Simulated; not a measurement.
# Ge2GdRh2, r2SCAN: a self-consistent calculation at fixed positions

Program: an electronic-structure code (development build), plane waves with its own PAW datasets. The cell is a known structure type with other elements put in, then strained and with its atoms displaced. It was generated, and needn't be a real material.

## Input

Lengths are in Å, energies in eV and positions fractional. Keys for the starting density, mixing and convergence are left out.

```yaml
crystal:
  lattice:
    - [0.040973, 4.090371, -0.026349]
    - [4.343103, 0.040973, -0.000374]
    - [2.192501, 2.098316, -5.294844]
  atoms:
    - { symbol: Ge, position: [0.366827, 0.374555, 0.248545] }
    - { symbol: Ge, position: [0.609592, 0.628035, 0.748549] }
    - { symbol: Gd, position: [0.006184, 0.995285, 0.998245] }
    - { symbol: Rh, position: [0.760945, 0.244472, 0.497738] }
    - { symbol: Rh, position: [0.257201, 0.751244, 0.505739] }
kpoints:
  mp_grid: { grid: [5, 5, 4], shift: [0.5, 0.0, 0.5] }
magnetization:
  spin_polarized: false
scf:
  occupations: { method: fermi_dirac }
  lower_state_search: standard
hamiltonian:
  pseudopotentials: { kind: paw }
  xc: r2scan
basis:
  ecutwfc: 500
```

## Result

- Free energy: -30779.1146 eV per cell, -6155.8229 eV per atom (its zero depends on the PAW datasets)
- Energy extrapolated to zero smearing: -30779.0313 eV per cell
- Valence electrons: 80
- k-points at the start of the run: 50
- Spin: not polarised

Electrons near each atom are the smooth valence density's integral over a sphere (radii in Å: Ge 1.40, Gd 1.40, Rh 1.40). The spheres may overlap, only waves up to 11 Å⁻¹ are summed, and the values aren't ionic charges.

| Atom | Electrons |
|---|---|
| Ge 1 | 13.27 |
| Ge 2 | 13.31 |
| Gd 3 | 15.78 |
| Rh 4 | 16.40 |
| Rh 5 | 16.40 |

Long-wave Fourier components of the smooth valence density, as its integral over the cell times exp(-iG·r), in electrons:

| h k l | d, Å | Re | Im |
|---|---|---|---|
| 0 0 1 | 5.281 | -14.4 | 0.48 |
| 0 1 0 | 4.016 | -2.15 | 0.52 |
| 0 1 1 | 4.016 | -4.27 | 0.51 |
| 1 0 1 | 3.830 | -2.15 | -1.63 |
| 1 0 0 | 3.798 | -2.92 | -1.67 |
| 1 1 1 | 3.006 | 8.37 | 2.67 |
| 1 -1 0 | 2.949 | 8.31 | 2.38 |
| 0 1 -1 | 2.735 | 22.9 | -0.04 |
| 0 1 2 | 2.735 | 23.9 | 0.62 |
| 1 0 2 | 2.685 | 21.8 | 1.10 |
| 1 0 -1 | 2.652 | 21.0 | 0.37 |
| 0 0 2 | 2.641 | 10.2 | -0.54 |
| 1 1 2 | 2.623 | 27.9 | -1.15 |
| 1 1 0 | 2.602 | 28.2 | -0.91 |

This state isn't known to be the ground state.
